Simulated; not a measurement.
# NbO2H3, a composed functional: a self-consistent calculation at fixed positions

Program: an electronic-structure code (development build), plane waves with its own PAW datasets. The system is an isolated atom, molecule or cluster in a periodic box.

## Input

Lengths are in Å, energies in eV and positions fractional. Keys for the starting density, mixing and convergence are left out.

```yaml
crystal:
  lattice:
    - [13.030765, 0.0, 0.0]
    - [0.0, 9.693461, 0.0]
    - [0.0, 0.0, 8.907865]
  atoms:
    - { symbol: Nb, position: [0.505786211, 0.531287626, 0.541606181], spin: 1 }
    - { symbol: O, position: [0.666885092, 0.618738134, 0.585114165] }
    - { symbol: H, position: [0.716382942, 0.592171625, 0.509765614] }
    - { symbol: O, position: [0.344094877, 0.436048985, 0.496638705] }
    - { symbol: H, position: [0.32571716, 0.381261866, 0.414885835] }
    - { symbol: H, position: [0.283617058, 0.454029567, 0.556901158] }
kpoints:
  mp_grid: { grid: [1, 1, 1], shift: [0.0, 0.0, 0.0] }
magnetization:
  spin_polarized: true
scf:
  occupations: { method: fermi_dirac }
hamiltonian:
  pseudopotentials: { kind: paw }
  xc: { exchange: { pbe: 0.87, rpw86: 0.13 }, correlation: pbe }
basis:
  ecutwfc: 420
```

## Result

- Free energy: -5736.6123 eV per cell, -956.1021 eV per atom (its zero depends on the PAW datasets)
- Energy extrapolated to zero smearing: -5736.5928 eV per cell
- Valence electrons: 28
- k-points at the start of the run: 1
- Spin: collinear
- Total spin moment of the cell: about 4.0 μB

Electrons near each atom are the smooth valence density's integral over a sphere (radii in Å: Nb 1.40, O 0.95, H 0.66). The spheres may overlap, only waves up to 11 Å⁻¹ are summed, and the values aren't ionic charges. The spin moments are the program's own, from other spheres that don't overlap.

| Atom | Electrons | Spin moment, μB |
|---|---|---|
| Nb 1 | 11.03 | 1.79 |
| O 2 | 5.72 | -0.03 |
| H 3 | 1.06 | 0.00 |
| O 4 | 6.02 | 0.00 |
| H 5 | 1.13 | 0.00 |
| H 6 | 1.03 | 0.00 |

Long-wave Fourier components of the smooth valence density, as its integral over the cell times exp(-iG·r), in electrons:

| h k l | d, Å | Re | Im |
|---|---|---|---|
| 1 0 0 | 13.031 | -19.7 | 0.26 |
| 0 1 0 | 9.694 | -23.7 | 3.96 |
| 0 0 1 | 8.908 | -24.8 | 6.04 |
| 1 1 0 | 7.777 | 10.5 | -2.07 |
| 1 -1 0 | 7.777 | 23.7 | 3.59 |
| 1 0 1 | 7.354 | 14.4 | -3.84 |
| 1 0 -1 | 7.354 | 20.5 | 4.72 |
| 0 1 1 | 6.559 | 18.3 | -8.00 |
| 0 1 -1 | 6.559 | 24.0 | 1.81 |
| 2 0 0 | 6.515 | 4.06 | 0.01 |
| 1 1 1 | 5.859 | -5.63 | 3.05 |
| 1 1 -1 | 5.859 | -13.3 | -0.86 |
| 1 -1 1 | 5.859 | -20.5 | 1.79 |
| 1 -1 -1 | 5.859 | -21.5 | -8.82 |

This state isn't known to be the ground state.
